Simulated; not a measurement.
# ReO6Sr2Zn, r2SCAN: a self-consistent calculation at fixed positions

Program: an electronic-structure code (development build), plane waves with its own PAW datasets. The cell matches entry 4031264 of the Crystallography Open Database, at 1.038 times its volume per atom.

## Input

Lengths are in Å, energies in eV and positions fractional. Keys for the starting density, mixing and convergence are left out.

```yaml
crystal:
  lattice:
    - [-2.82409969, 2.82409969, 4.05266026]
    - [2.82409969, -2.82409969, 4.05266026]
    - [2.82409969, 2.82409969, -4.05266026]
  atoms:
    - { symbol: Re, position: [0.5, 0.5, 0.0] }
    - { symbol: O, position: [0.257, 0.257, 0.0] }
    - { symbol: O, position: [0.743, 0.743, 0.0] }
    - { symbol: O, position: [0.2238, 0.2934, 0.5172] }
    - { symbol: O, position: [0.2934, 0.7762, 0.0696] }
    - { symbol: O, position: [0.7762, 0.7066, 0.4828] }
    - { symbol: O, position: [0.7066, 0.2238, 0.9304] }
    - { symbol: Sr, position: [0.75, 0.25, 0.5] }
    - { symbol: Sr, position: [0.25, 0.75, 0.5] }
    - { symbol: Zn, position: [0.0, 0.0, 0.0] }
kpoints:
  mp_grid: { grid: [4, 4, 5], shift: [0.5, 0.5, 0.0] }
magnetization:
  spin_polarized: false
scf:
  occupations: { method: fermi_dirac, width: 0.1238 }
  lower_state_search: "off"
hamiltonian:
  pseudopotentials: { kind: paw }
  xc: r2scan
basis:
  ecutwfc: 500
```

## Result

- Free energy: -24736.4460 eV per cell, -2473.6446 eV per atom (its zero depends on the PAW datasets)
- Energy extrapolated to zero smearing: -24736.3170 eV per cell
- Valence electrons: 83
- k-points at the start of the run: 40
- Spin: not polarised

Electrons near each atom are the smooth valence density's integral over a sphere (radii in Å: Re 1.40, O 0.95, Sr 1.40, Zn 1.40). The spheres may overlap, only waves up to 11 Å⁻¹ are summed, and the values aren't ionic charges.

| Atom | Electrons |
|---|---|
| Re 1 | 14.32 |
| O 2 | 5.73 |
| O 3 | 5.73 |
| O 4 | 5.74 |
| O 5 | 5.74 |
| O 6 | 5.74 |
| O 7 | 5.74 |
| Sr 8 | 7.98 |
| Sr 9 | 7.98 |
| Zn 10 | 11.57 |

Long-wave Fourier components of the smooth valence density, as its integral over the cell times exp(-iG·r), in electrons:

| h k l | d, Å | Re | Im |
|---|---|---|---|
| 0 1 0 | 4.634 | -2.67 | 0.00 |
| 0 1 -1 | 4.634 | -2.67 | 0.00 |
| 1 0 0 | 4.634 | -2.67 | 0.00 |
| 1 0 -1 | 4.634 | -2.67 | 0.00 |
| 1 1 -1 | 4.053 | 17.9 | 0.00 |
| 0 0 1 | 3.994 | 16.8 | 0.00 |
| 1 -1 0 | 3.994 | 16.8 | 0.00 |
| 0 2 -1 | 2.845 | 14.9 | 0.00 |
| 1 1 0 | 2.845 | 14.9 | 0.00 |
| 1 1 -2 | 2.845 | 14.9 | 0.00 |
| 2 0 -1 | 2.845 | 14.9 | 0.00 |
| 1 -1 1 | 2.824 | 17.3 | 0.00 |
| 1 -1 -1 | 2.824 | 17.3 | 0.00 |
| 1 2 -2 | 2.437 | 1.45 | 0.00 |

This state isn't known to be the ground state.
